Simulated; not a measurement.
# Te2I2Bi2, PBE: a self-consistent calculation at fixed positions

Program: an electronic-structure code (development build), plane waves with its own PAW datasets. The cell is strained, with displaced atoms. It was generated, and needn't be a real material.

## Input

Lengths are in Å, energies in eV and positions fractional. Keys for the starting density, mixing and convergence are left out.

```yaml
crystal:
  lattice:
    - [6.430928, 3.74884, -0.124423]
    - [-2.258107, 3.947097, -0.036498]
    - [4.275377, -0.205327, 6.862076]
  atoms:
    - { symbol: Te, position: [0.11354, 0.171881, 0.442677] }
    - { symbol: Te, position: [0.662646, 0.682244, 0.393925] }
    - { symbol: I, position: [0.285783, 0.342229, 0.704103] }
    - { symbol: I, position: [0.875297, 0.931485, 0.711976] }
    - { symbol: Bi, position: [0.990907, 0.952471, 0.977019] }
    - { symbol: Bi, position: [0.526071, 0.454163, 0.995286] }
kpoints:
  mp_grid: { grid: [3, 4, 3], shift: [0.5, 0.5, 0.0] }
magnetization:
  spin_polarized: false
scf:
  occupations: { method: fermi_dirac }
  lower_state_search: "off"
hamiltonian:
  pseudopotentials: { kind: paw }
  xc: pbe
basis:
  ecutwfc: 420
```

## Result

- Free energy: -53774.7781 eV per cell, -8962.4630 eV per atom (its zero depends on the PAW datasets)
- Energy extrapolated to zero smearing: -53774.6985 eV per cell
- Valence electrons: 96
- k-points at the start of the run: 18
- Spin: not polarised

Electrons near each atom are the smooth valence density's integral over a sphere (radii in Å: Te 1.40, I 1.40, Bi 1.40). The spheres may overlap, only waves up to 11 Å⁻¹ are summed, and the values aren't ionic charges.

| Atom | Electrons |
|---|---|
| Te 1 | 14.07 |
| Te 2 | 13.92 |
| I 3 | 15.03 |
| I 4 | 15.18 |
| Bi 5 | 12.75 |
| Bi 6 | 12.63 |

Long-wave Fourier components of the smooth valence density, as its integral over the cell times exp(-iG·r), in electrons:

| h k l | d, Å | Re | Im |
|---|---|---|---|
| 0 0 1 | 6.902 | -6.65 | 17.4 |
| 1 0 0 | 6.642 | 10.6 | 1.66 |
| 1 0 1 | 6.461 | 2.12 | 12.9 |
| 0 1 -1 | 4.339 | -10.1 | -3.62 |
| 0 1 0 | 4.298 | 5.16 | -4.90 |
| 1 0 -1 | 3.973 | -11.1 | -4.75 |
| 1 1 0 | 3.893 | 5.87 | 4.22 |
| 1 -1 1 | 3.866 | -11.6 | -0.78 |
| 1 0 2 | 3.857 | -7.85 | 0.84 |
| 2 0 1 | 3.720 | -2.47 | 5.69 |
| 0 0 2 | 3.451 | 8.49 | 9.10 |
| 1 1 -1 | 3.437 | 52.3 | 13.5 |
| 1 -1 0 | 3.378 | 57.0 | 6.60 |
| 1 -1 2 | 3.368 | 8.78 | -0.60 |

This state isn't known to be the ground state.
